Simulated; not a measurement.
# HgSnCu2S4, r2SCAN: a self-consistent calculation at fixed positions

Program: an electronic-structure code (development build), plane waves with its own PAW datasets. The cell is strained, with displaced atoms. It was generated, and needn't be a real material.

## Input

Lengths are in Å, energies in eV and positions fractional. Keys for the starting density, mixing and convergence are left out.

```yaml
crystal:
  lattice:
    - [-0.081486, 5.508116, 0.023236]
    - [5.53051, -0.081486, -0.068416]
    - [2.791091, 2.690703, -5.431909]
  atoms:
    - { symbol: Hg, position: [0.977347, 0.027421, 0.988031] }
    - { symbol: Sn, position: [0.501462, 0.522959, 0.980534] }
    - { symbol: Cu, position: [0.269259, 0.756452, 0.500287] }
    - { symbol: Cu, position: [0.768514, 0.273868, 0.482896] }
    - { symbol: S, position: [0.587747, 0.56609, 0.303971] }
    - { symbol: S, position: [0.395034, 0.892779, 0.714839] }
    - { symbol: S, position: [0.132455, 0.117931, 0.290765] }
    - { symbol: S, position: [0.879321, 0.403972, 0.728777] }
kpoints:
  mp_grid: { grid: [4, 4, 4], shift: [0.0, 0.0, 0.5] }
magnetization:
  spin_polarized: false
scf:
  occupations: { method: fermi_dirac }
  lower_state_search: "off"
hamiltonian:
  pseudopotentials: { kind: paw }
  xc: r2scan
basis:
  ecutwfc: 500
```

## Result

- Free energy: -36754.7542 eV per cell, -4594.3443 eV per atom (its zero depends on the PAW datasets)
- Energy extrapolated to zero smearing: -36754.7520 eV per cell
- Valence electrons: 96
- k-points at the start of the run: 32
- Spin: not polarised

Electrons near each atom are the smooth valence density's integral over a sphere (radii in Å: Hg 1.40, Sn 1.40, Cu 1.40, S 1.32). The spheres may overlap, only waves up to 11 Å⁻¹ are summed, and the values aren't ionic charges.

| Atom | Electrons |
|---|---|
| Hg 1 | 18.63 |
| Sn 2 | 12.36 |
| Cu 3 | 18.90 |
| Cu 4 | 18.91 |
| S 5 | 5.52 |
| S 6 | 5.50 |
| S 7 | 5.43 |
| S 8 | 5.55 |

Long-wave Fourier components of the smooth valence density, as its integral over the cell times exp(-iG·r), in electrons:

| h k l | d, Å | Re | Im |
|---|---|---|---|
| 0 0 1 | 5.408 | -10.7 | 1.02 |
| 0 1 1 | 4.972 | 4.29 | -1.04 |
| 1 0 0 | 4.923 | 4.21 | 1.81 |
| 1 0 1 | 4.891 | 6.66 | 2.87 |
| 0 1 0 | 4.874 | 2.60 | -2.02 |
| 1 -1 0 | 3.959 | -8.29 | 5.34 |
| 1 1 1 | 3.845 | -7.03 | 5.16 |
| 1 -1 -1 | 3.231 | 51.0 | 12.6 |
| 1 -1 1 | 3.160 | 48.9 | -2.88 |
| 1 1 2 | 3.151 | 51.7 | 10.0 |
| 1 1 0 | 3.117 | 50.4 | -18.5 |
| 0 1 2 | 3.054 | 7.10 | -1.28 |
| 1 0 -1 | 3.027 | 4.32 | 2.06 |
| 1 0 2 | 3.006 | 1.02 | 1.96 |

This state isn't known to be the ground state.
